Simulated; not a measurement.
# Cl4Y4, r2SCAN: a self-consistent calculation at fixed positions

Program: an electronic-structure code (development build), plane waves with its own PAW datasets. The cell is disordered. It was generated, and needn't be a real material.

## Input

Lengths are in Å, energies in eV and positions fractional. Keys for the starting density, mixing and convergence are left out.

```yaml
crystal:
  lattice:
    - [4.504852, -0.507292, 1.651461]
    - [0.120279, 7.588144, 1.243928]
    - [-0.704086, 0.903191, 6.42407]
  atoms:
    - { symbol: Cl, position: [0.011234, 0.216814, 0.108399] }
    - { symbol: Cl, position: [0.099993, 0.501822, 0.229043] }
    - { symbol: Cl, position: [0.890045, 0.245986, 0.746729] }
    - { symbol: Cl, position: [0.752903, 0.508733, 0.008233] }
    - { symbol: "Y", position: [0.210918, 0.896671, 0.95378] }
    - { symbol: "Y", position: [0.336623, 0.531494, 0.729642] }
    - { symbol: "Y", position: [0.919134, 0.873443, 0.508929] }
    - { symbol: "Y", position: [0.461909, 0.222126, 0.424448] }
kpoints:
  mp_grid: { grid: [4, 3, 3], shift: [0.0, 0.0, 0.0] }
magnetization:
  spin_polarized: false
scf:
  occupations: { method: fermi_dirac }
  lower_state_search: "off"
hamiltonian:
  pseudopotentials: { kind: paw }
  xc: r2scan
basis:
  ecutwfc: 500
```

## Result

- Free energy: -19777.6905 eV per cell, -2472.2113 eV per atom (its zero depends on the PAW datasets)
- Energy extrapolated to zero smearing: -19777.5567 eV per cell
- Valence electrons: 72
- k-points at the start of the run: 19
- Spin: not polarised

Electrons near each atom are the smooth valence density's integral over a sphere (radii in Å: Cl 1.28, Y 1.40). The spheres may overlap, only waves up to 11 Å⁻¹ are summed, and the values aren't ionic charges.

| Atom | Electrons |
|---|---|
| Cl 1 | 6.35 |
| Cl 2 | 6.31 |
| Cl 3 | 6.24 |
| Cl 4 | 6.33 |
| Y 5 | 8.71 |
| Y 6 | 8.75 |
| Y 7 | 8.81 |
| Y 8 | 8.73 |

Long-wave Fourier components of the smooth valence density, as its integral over the cell times exp(-iG·r), in electrons:

| h k l | d, Å | Re | Im |
|---|---|---|---|
| 0 1 0 | 7.309 | -4.47 | -6.80 |
| 0 0 1 | 6.051 | 1.75 | 3.76 |
| 0 1 1 | 5.587 | -10.4 | 0.90 |
| 1 0 0 | 4.678 | 10.7 | -6.92 |
| 1 0 1 | 4.230 | 7.59 | -6.30 |
| 1 -1 0 | 4.145 | 1.15 | -2.29 |
| 0 1 -1 | 4.081 | -0.66 | 2.34 |
| 1 1 1 | 3.869 | 6.53 | -10.3 |
| 1 1 0 | 3.763 | 8.13 | 2.98 |
| 0 2 1 | 3.671 | 6.35 | 1.97 |
| 0 2 0 | 3.654 | 1.93 | 5.44 |
| 1 -1 1 | 3.484 | -13.1 | 1.70 |
| 1 -1 -1 | 3.359 | -2.59 | -1.11 |
| 1 0 -1 | 3.331 | 4.42 | -0.31 |

This state isn't known to be the ground state.
